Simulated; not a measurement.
# Ag2Sm2, PBEsol: a self-consistent calculation at fixed positions

Program: an electronic-structure code (development build), plane waves with its own PAW datasets. The cell is strained, with displaced atoms. It was generated, and needn't be a real material.

## Input

Lengths are in Å, energies in eV and positions fractional. Keys for the starting density, mixing and convergence are left out.

```yaml
crystal:
  lattice:
    - [7.307387, -0.030134, -0.004128]
    - [-0.015067, 3.648436, -0.008364]
    - [-0.002064, -0.008364, 3.647393]
  atoms:
    - { symbol: Ag, position: [0.005831, 0.025491, 0.029901] }
    - { symbol: Ag, position: [0.486395, 0.003153, 0.993612] }
    - { symbol: Sm, position: [0.267208, 0.505223, 0.52512] }
    - { symbol: Sm, position: [0.740587, 0.49276, 0.513736] }
kpoints:
  mp_grid: { grid: [3, 5, 5], shift: [0.0, 0.5, 0.0] }
magnetization:
  spin_polarized: false
scf:
  occupations: { method: fermi_dirac }
  lower_state_search: "off"
hamiltonian:
  pseudopotentials: { kind: paw }
  xc: pbesol
basis:
  ecutwfc: 420
```

## Result

- Free energy: -31326.2034 eV per cell, -7831.5508 eV per atom (its zero depends on the PAW datasets)
- Energy extrapolated to zero smearing: -31325.3962 eV per cell
- Valence electrons: 70
- k-points at the start of the run: 38
- Spin: not polarised

Electrons near each atom are the smooth valence density's integral over a sphere (radii in Å: Ag 1.40, Sm 1.40). The spheres may overlap, only waves up to 11 Å⁻¹ are summed, and the values aren't ionic charges.

| Atom | Electrons |
|---|---|
| Ag 1 | 18.08 |
| Ag 2 | 18.18 |
| Sm 3 | 13.74 |
| Sm 4 | 13.70 |

Long-wave Fourier components of the smooth valence density, as its integral over the cell times exp(-iG·r), in electrons:

| h k l | d, Å | Re | Im |
|---|---|---|---|
| 1 0 0 | 7.307 | -2.31 | -2.10 |
| 2 0 0 | 3.654 | 8.22 | 2.39 |
| 0 1 0 | 3.648 | 7.99 | -2.70 |
| 0 0 1 | 3.647 | 8.05 | 0.40 |
| 1 -1 0 | 3.275 | 0.83 | 0.23 |
| 1 0 -1 | 3.265 | 0.78 | 1.52 |
| 1 0 1 | 3.262 | 2.00 | -4.99 |
| 1 1 0 | 3.253 | 2.08 | -3.53 |
| 2 -1 0 | 2.592 | 36.7 | 2.27 |
| 0 1 -1 | 2.585 | 36.9 | 1.53 |
| 2 0 -1 | 2.583 | 36.6 | 3.79 |
| 2 0 1 | 2.580 | 35.8 | -2.99 |
| 0 1 1 | 2.574 | 36.0 | -5.25 |
| 2 1 0 | 2.571 | 36.1 | -1.51 |

This state isn't known to be the ground state.
